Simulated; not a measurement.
# Ir8Mg4, PBEsol: a self-consistent calculation at fixed positions

Program: an electronic-structure code (development build), plane waves with its own PAW datasets. The cell matches entry 7222586 of the Crystallography Open Database, at 0.989 times its volume per atom.

## Input

Lengths are in Å, energies in eV and positions fractional. Keys for the starting density, mixing and convergence are left out.

```yaml
crystal:
  lattice:
    - [5.15033694, 0.0, 0.0]
    - [-2.57516847, 4.4603273, 0.0]
    - [0.0, 0.0, 8.35472533]
  atoms:
    - { symbol: Ir, position: [0.0, 0.0, 0.0] }
    - { symbol: Ir, position: [0.0, 0.0, 0.5] }
    - { symbol: Ir, position: [0.82807, 0.65614, 0.25] }
    - { symbol: Ir, position: [0.17193, 0.82807, 0.75] }
    - { symbol: Ir, position: [0.34386, 0.17193, 0.25] }
    - { symbol: Ir, position: [0.17193, 0.34386, 0.75] }
    - { symbol: Ir, position: [0.82807, 0.17193, 0.25] }
    - { symbol: Ir, position: [0.65614, 0.82807, 0.75] }
    - { symbol: Mg, position: [0.3333, 0.6667, 0.0677] }
    - { symbol: Mg, position: [0.6666, 0.3333, 0.5677] }
    - { symbol: Mg, position: [0.3333, 0.6667, 0.4323] }
    - { symbol: Mg, position: [0.6667, 0.3334, 0.9323] }
kpoints:
  mp_grid: { grid: [4, 4, 2], shift: [0.0, 0.0, 0.0] }
magnetization:
  spin_polarized: false
scf:
  occupations: { method: fermi_dirac }
  lower_state_search: "off"
hamiltonian:
  pseudopotentials: { kind: paw }
  xc: pbesol
basis:
  ecutwfc: 420
```

## Result

- Free energy: -102043.4047 eV per cell, -8503.6171 eV per atom (its zero depends on the PAW datasets)
- Energy extrapolated to zero smearing: -102043.3012 eV per cell
- Valence electrons: 176
- k-points at the start of the run: 14
- Spin: not polarised

Electrons near each atom are the smooth valence density's integral over a sphere (radii in Å: Ir 1.40, Mg 1.40). The spheres may overlap, only waves up to 11 Å⁻¹ are summed, and the values aren't ionic charges.

| Atom | Electrons |
|---|---|
| Ir 1 | 16.20 |
| Ir 2 | 16.20 |
| Ir 3 | 16.29 |
| Ir 4 | 16.29 |
| Ir 5 | 16.29 |
| Ir 6 | 16.29 |
| Ir 7 | 16.29 |
| Ir 8 | 16.29 |
| Mg 9 | 9.00 |
| Mg 10 | 9.00 |
| Mg 11 | 9.00 |
| Mg 12 | 9.00 |

Long-wave Fourier components of the smooth valence density, as its integral over the cell times exp(-iG·r), in electrons:

| h k l | d, Å | Re | Im |
|---|---|---|---|
| 0 1 0 | 4.460 | 19.9 | 0.00 |
| 1 0 0 | 4.460 | 19.9 | 0.00 |
| 1 -1 0 | 4.460 | 19.9 | -0.01 |
| 0 0 2 | 4.177 | -29.6 | 0.00 |
| 0 1 1 | 3.935 | -11.6 | 0.00 |
| 0 1 -1 | 3.935 | 11.6 | 0.00 |
| 1 0 1 | 3.935 | 11.6 | 0.00 |
| 1 0 -1 | 3.935 | -11.6 | 0.00 |
| 1 -1 1 | 3.935 | -11.6 | 0.00 |
| 1 -1 -1 | 3.935 | 11.6 | 0.00 |
| 0 1 2 | 3.049 | 3.07 | 0.00 |
| 0 1 -2 | 3.049 | 3.07 | 0.00 |
| 1 0 2 | 3.049 | 3.07 | 0.00 |
| 1 0 -2 | 3.049 | 3.07 | 0.00 |

This state isn't known to be the ground state.
